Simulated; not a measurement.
# SrTe, PBE: a self-consistent calculation at fixed positions

Program: an electronic-structure code (development build), plane waves with its own PAW datasets. The cell is a known structure type with other elements put in, at an estimated volume. It was generated, and needn't be a real material.

## Input

Lengths are in Å, energies in eV and positions fractional. Keys for the starting density, mixing and convergence are left out.

```yaml
crystal:
  lattice:
    - [0.0, 3.391954, 3.391954]
    - [3.391954, 0.0, 3.391954]
    - [3.391954, 3.391954, 0.0]
  atoms:
    - { symbol: Sr, position: [0.0, 0.0, 0.0] }
    - { symbol: Te, position: [0.5, 0.5, 0.5] }
kpoints:
  mp_grid: { grid: [5, 5, 5], shift: [0.0, 0.0, 0.0] }
magnetization:
  spin_polarized: false
scf:
  occupations: { method: fermi_dirac }
  lower_state_search: "off"
hamiltonian:
  pseudopotentials: { kind: paw }
  xc: pbe
basis:
  ecutwfc: 420
```

## Result

- Free energy: -10527.6704 eV per cell, -5263.8352 eV per atom (its zero depends on the PAW datasets)
- Energy extrapolated to zero smearing: -10527.6704 eV per cell
- Valence electrons: 26
- k-points at the start of the run: 10
- Spin: not polarised

Electrons near each atom are the smooth valence density's integral over a sphere (radii in Å: Sr 1.40, Te 1.40). The spheres may overlap, only waves up to 11 Å⁻¹ are summed, and the values aren't ionic charges.

| Atom | Electrons |
|---|---|
| Sr 1 | 7.97 |
| Te 2 | 14.20 |

Long-wave Fourier components of the smooth valence density, as its integral over the cell times exp(-iG·r), in electrons:

| h k l | d, Å | Re | Im |
|---|---|---|---|
| 0 0 1 | 3.917 | -5.58 | 0.00 |
| 0 1 0 | 3.917 | -5.58 | 0.00 |
| 1 0 0 | 3.917 | -5.58 | 0.00 |
| 1 1 1 | 3.917 | -5.58 | 0.00 |
| 0 1 1 | 3.392 | 15.7 | 0.00 |
| 1 0 1 | 3.392 | 15.7 | 0.00 |
| 1 1 0 | 3.392 | 15.7 | 0.00 |
| 0 1 -1 | 2.398 | 10.8 | 0.00 |
| 1 0 -1 | 2.398 | 10.8 | 0.00 |
| 1 1 2 | 2.398 | 10.8 | 0.00 |
| 1 2 1 | 2.398 | 10.8 | 0.00 |
| 1 -1 0 | 2.398 | 10.8 | 0.00 |
| 2 1 1 | 2.398 | 10.8 | 0.00 |
| 0 1 2 | 2.045 | -3.61 | 0.00 |

This state isn't known to be the ground state.
